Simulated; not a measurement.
# Cs2YCl6Na, a composed functional: a self-consistent calculation at fixed positions

Program: an electronic-structure code (development build), plane waves with its own PAW datasets. The cell matches entry 4344487 of the Crystallography Open Database, at 1.014 times its volume per atom.

## Input

Lengths are in Å, energies in eV and positions fractional. Keys for the starting density, mixing and convergence are left out.

```yaml
crystal:
  lattice:
    - [0.0, 5.394284, 5.394284]
    - [5.394284, 0.0, 5.394284]
    - [5.394284, 5.394284, 0.0]
  atoms:
    - { symbol: Cs, position: [0.25, 0.25, 0.25] }
    - { symbol: Cs, position: [0.75, 0.75, 0.75] }
    - { symbol: "Y", position: [0.0, 0.0, 0.0] }
    - { symbol: Cl, position: [0.7561, 0.2439, 0.2439] }
    - { symbol: Cl, position: [0.2439, 0.7561, 0.2439] }
    - { symbol: Cl, position: [0.2439, 0.7561, 0.7561] }
    - { symbol: Cl, position: [0.7561, 0.2439, 0.7561] }
    - { symbol: Cl, position: [0.2439, 0.2439, 0.7561] }
    - { symbol: Cl, position: [0.7561, 0.7561, 0.2439] }
    - { symbol: Na, position: [0.5, 0.5, 0.5] }
kpoints:
  mp_grid: { grid: [2, 2, 2], shift: [0, 0, 0] }
magnetization:
  spin_polarized: false
scf:
  occupations: { method: fermi_dirac }
hamiltonian:
  pseudopotentials: { kind: paw }
  xc:
    exchange: pbe
    correlation: pbe
    exx: { coeff: 0.197, omega: 0.197 }
basis:
  ecutwfc: 420
```

## Result

The hybrid ran on the mesh above. Its free energy and density were then corrected to a 3×3×3 mesh, by adding the change that a PBE run showed between the two meshes.

- Free energy: -23188.8957 eV per cell, -2318.8896 eV per atom (its zero depends on the PAW datasets)
- Valence electrons: 80
- k-points at the start of the run: 3
- Spin: not polarised

Electrons near each atom are the smooth valence density's integral over a sphere (radii in Å: Cs 1.40, Y 1.40, Cl 1.28, Na 1.40). The spheres may overlap, only waves up to 11 Å⁻¹ are summed, and the values aren't ionic charges.

| Atom | Electrons |
|---|---|
| Cs 1 | 6.68 |
| Cs 2 | 6.68 |
| Y 3 | 8.78 |
| Cl 4 | 6.26 |
| Cl 5 | 6.26 |
| Cl 6 | 6.26 |
| Cl 7 | 6.26 |
| Cl 8 | 6.26 |
| Cl 9 | 6.26 |
| Na 10 | 8.26 |

Long-wave Fourier components of the smooth valence density, as its integral over the cell times exp(-iG·r), in electrons:

| h k l | d, Å | Re | Im |
|---|---|---|---|
| 0 0 1 | 6.229 | 2.02 | 0.00 |
| 0 1 0 | 6.229 | 2.02 | 0.00 |
| 1 0 0 | 6.229 | 2.02 | 0.00 |
| 1 1 1 | 6.229 | 2.02 | 0.00 |
| 0 1 1 | 5.394 | 15.4 | 0.00 |
| 1 0 1 | 5.394 | 15.4 | 0.00 |
| 1 1 0 | 5.394 | 15.4 | 0.00 |
| 0 1 -1 | 3.814 | 13.2 | 0.00 |
| 1 0 -1 | 3.814 | 13.2 | 0.00 |
| 1 1 2 | 3.814 | 13.2 | 0.00 |
| 1 2 1 | 3.814 | 13.2 | 0.00 |
| 1 -1 0 | 3.814 | 13.2 | 0.00 |
| 2 1 1 | 3.814 | 13.2 | 0.00 |
| 0 1 2 | 3.253 | -1.52 | 0.00 |

This state isn't known to be the ground state.
